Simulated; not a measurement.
# Ga4H4Sr2, a composed functional: a self-consistent calculation at fixed positions

Program: an electronic-structure code (development build), plane waves with its own PAW datasets. The cell is a known structure type with other elements put in, at an estimated volume, with no exact symmetry. It was generated, and needn't be a real material.

## Input

Lengths are in Å, energies in eV and positions fractional. Keys for the starting density, mixing and convergence are left out.

```yaml
crystal:
  lattice:
    - [6.54817977, 3.92796936, -0.00179264]
    - [-2.05514379, 3.7069907, -0.0178301]
    - [0.0085769, -0.01706965, 4.59222142]
  atoms:
    - { symbol: Ga, position: [0.171628, 0.52445, 0.454614] }
    - { symbol: Ga, position: [0.662044, 0.98196, 0.424114] }
    - { symbol: Ga, position: [0.337202, 0.968126, 0.519426] }
    - { symbol: Ga, position: [0.790819, 0.500424, 0.519019] }
    - { symbol: H, position: [0.175358, 0.513505, 0.085429] }
    - { symbol: H, position: [0.654899, 0.007831, 0.057724] }
    - { symbol: H, position: [0.33623, 0.002304, 0.896245] }
    - { symbol: H, position: [0.801883, 0.534673, 0.89393] }
    - { symbol: Sr, position: [0.991524, 0.012398, 0.025777] }
    - { symbol: Sr, position: [0.512153, 0.507477, 0.997956] }
kpoints:
  mp_grid: { grid: [3, 4, 4], shift: [0.5, 0.0, 0.5] }
magnetization:
  spin_polarized: false
scf:
  occupations: { method: fermi_dirac }
  lower_state_search: "off"
hamiltonian:
  pseudopotentials: { kind: paw }
  xc: { exchange: { rpw86: 0.46, pbe: 0.54 }, correlation: pbesol }
basis:
  ecutwfc: 420
```

## Result

- Free energy: -22415.6110 eV per cell, -2241.5611 eV per atom (its zero depends on the PAW datasets)
- Energy extrapolated to zero smearing: -22415.5951 eV per cell
- Valence electrons: 76
- k-points at the start of the run: 24
- Spin: not polarised

Electrons near each atom are the smooth valence density's integral over a sphere (radii in Å: Ga 1.40, H 0.66, Sr 1.40). The spheres may overlap, only waves up to 11 Å⁻¹ are summed, and the values aren't ionic charges.

| Atom | Electrons |
|---|---|
| Ga 1 | 12.24 |
| Ga 2 | 12.47 |
| Ga 3 | 12.32 |
| Ga 4 | 12.33 |
| H 5 | 0.69 |
| H 6 | 0.71 |
| H 7 | 0.68 |
| H 8 | 0.69 |
| Sr 9 | 8.05 |
| Sr 10 | 8.15 |

Long-wave Fourier components of the smooth valence density, as its integral over the cell times exp(-iG·r), in electrons:

| h k l | d, Å | Re | Im |
|---|---|---|---|
| 1 0 0 | 7.631 | -4.17 | 2.11 |
| 0 0 1 | 4.592 | -25.6 | -6.21 |
| 0 1 0 | 4.236 | -0.18 | 4.98 |
| 1 0 -1 | 3.935 | 1.28 | 1.01 |
| 1 0 1 | 3.934 | 3.75 | 0.18 |
| 2 0 0 | 3.816 | -14.0 | -4.04 |
| 1 1 0 | 3.759 | -5.79 | -2.62 |
| 1 -1 0 | 3.651 | -9.82 | 0.42 |
| 0 1 -1 | 3.127 | 0.25 | -1.78 |
| 0 1 1 | 3.101 | 1.30 | -6.53 |
| 2 0 -1 | 2.935 | 36.2 | 0.62 |
| 2 0 1 | 2.934 | 19.4 | 2.43 |
| 1 1 -1 | 2.919 | 11.8 | 0.22 |
| 1 1 1 | 2.898 | 29.6 | 4.02 |

This state isn't known to be the ground state.
